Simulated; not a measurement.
# Be2Te2, PBE: a self-consistent calculation at fixed positions

Program: an electronic-structure code (development build), plane waves with its own PAW datasets. The cell is strained, with displaced atoms. It was generated, and needn't be a real material.

## Input

Lengths are in Å, energies in eV and positions fractional. Keys for the starting density, mixing and convergence are left out.

```yaml
crystal:
  lattice:
    - [-2.753343, -0.022342, 2.789221]
    - [2.788286, -0.032438, 2.824164]
    - [-0.010096, 5.56511, -0.054779]
  atoms:
    - { symbol: Be, position: [0.945712, 0.043685, 0.033565] }
    - { symbol: Be, position: [0.445318, 0.552408, 0.446312] }
    - { symbol: Te, position: [0.016384, 0.530215, 0.271353] }
    - { symbol: Te, position: [0.456119, 0.000408, 0.747686] }
kpoints:
  mp_grid: { grid: [5, 5, 3], shift: [0.0, 0.5, 0.0] }
magnetization:
  spin_polarized: false
scf:
  occupations: { method: fermi_dirac }
  lower_state_search: "off"
hamiltonian:
  pseudopotentials: { kind: paw }
  xc: pbe
basis:
  ecutwfc: 420
```

## Result

- Free energy: -14145.1479 eV per cell, -3536.2870 eV per atom (its zero depends on the PAW datasets)
- Energy extrapolated to zero smearing: -14145.1477 eV per cell
- Valence electrons: 36
- k-points at the start of the run: 38
- Spin: not polarised

Electrons near each atom are the smooth valence density's integral over a sphere (radii in Å: Be 1.31, Te 1.40). The spheres may overlap, only waves up to 11 Å⁻¹ are summed, and the values aren't ionic charges.

| Atom | Electrons |
|---|---|
| Be 1 | 1.87 |
| Be 2 | 2.44 |
| Te 3 | 14.51 |
| Te 4 | 14.21 |

Long-wave Fourier components of the smooth valence density, as its integral over the cell times exp(-iG·r), in electrons:

| h k l | d, Å | Re | Im |
|---|---|---|---|
| 0 0 1 | 5.564 | -1.95 | -0.51 |
| 0 1 0 | 3.968 | 0.18 | 2.20 |
| 1 0 0 | 3.919 | 0.36 | -4.33 |
| 0 1 -1 | 3.256 | 0.49 | -20.6 |
| 1 0 -1 | 3.221 | -1.61 | 20.0 |
| 0 1 1 | 3.206 | 4.33 | 19.1 |
| 1 0 1 | 3.187 | 1.66 | -18.6 |
| 1 1 0 | 2.806 | -16.1 | 0.23 |
| 0 0 2 | 2.782 | -16.5 | 2.20 |
| 1 -1 0 | 2.771 | -16.5 | -2.60 |
| 1 1 -1 | 2.526 | -3.33 | -0.04 |
| 1 1 1 | 2.486 | 5.47 | -0.54 |
| 1 -1 1 | 2.484 | 2.78 | 0.16 |
| 1 -1 -1 | 2.477 | -0.40 | -0.07 |

This state isn't known to be the ground state.
